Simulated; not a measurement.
# Ga2La, r2SCAN: a self-consistent calculation at fixed positions

Program: an electronic-structure code (development build), plane waves with its own PAW datasets. The cell is strained, with displaced atoms. It was generated, and needn't be a real material.

## Input

Lengths are in Å, energies in eV and positions fractional. Keys for the starting density, mixing and convergence are left out.

```yaml
crystal:
  lattice:
    - [4.367732, -0.030425, 0.005132]
    - [-2.210215, 3.852718, 0.009145]
    - [0.005246, 0.013824, 4.530413]
  atoms:
    - { symbol: Ga, position: [0.347928, 0.652032, 0.485284] }
    - { symbol: Ga, position: [0.640877, 0.307118, 0.496788] }
    - { symbol: La, position: [0.994287, 0.001511, 0.977833] }
kpoints:
  mp_grid: { grid: [5, 5, 4], shift: [0.0, 0.5, 0.5] }
magnetization:
  spin_polarized: false
scf:
  occupations: { method: cold, width: 0.0291 }
  lower_state_search: "off"
hamiltonian:
  pseudopotentials: { kind: paw }
  xc: r2scan
basis:
  ecutwfc: 500
```

## Result

- Free energy: -13847.5180 eV per cell, -4615.8393 eV per atom (its zero depends on the PAW datasets)
- Energy extrapolated to zero smearing: -13847.5180 eV per cell
- Valence electrons: 37
- k-points at the start of the run: 50
- Spin: not polarised

Electrons near each atom are the smooth valence density's integral over a sphere (radii in Å: Ga 1.40, La 1.40). The spheres may overlap, only waves up to 11 Å⁻¹ are summed, and the values aren't ionic charges.

| Atom | Electrons |
|---|---|
| Ga 1 | 12.12 |
| Ga 2 | 12.13 |
| La 3 | 8.09 |

Long-wave Fourier components of the smooth valence density, as its integral over the cell times exp(-iG·r), in electrons:

| h k l | d, Å | Re | Im |
|---|---|---|---|
| 0 0 1 | 4.530 | -15.1 | -0.28 |
| 0 1 0 | 3.837 | -4.00 | -1.30 |
| 1 -1 0 | 3.819 | -3.06 | 1.06 |
| 1 0 0 | 3.773 | -6.92 | -0.24 |
| 0 1 1 | 2.937 | 12.6 | 2.15 |
| 1 -1 -1 | 2.921 | 10.6 | -1.39 |
| 0 1 -1 | 2.919 | 11.5 | 0.02 |
| 1 -1 1 | 2.918 | 11.8 | 0.38 |
| 1 0 1 | 2.907 | 13.9 | 1.58 |
| 1 0 -1 | 2.892 | 14.9 | -0.61 |
| 0 0 2 | 2.265 | 17.0 | 2.27 |
| 1 -2 0 | 2.221 | 16.6 | -3.16 |
| 1 1 0 | 2.194 | 16.3 | 2.43 |
| 2 -1 0 | 2.184 | 16.3 | -0.68 |

This state isn't known to be the ground state.
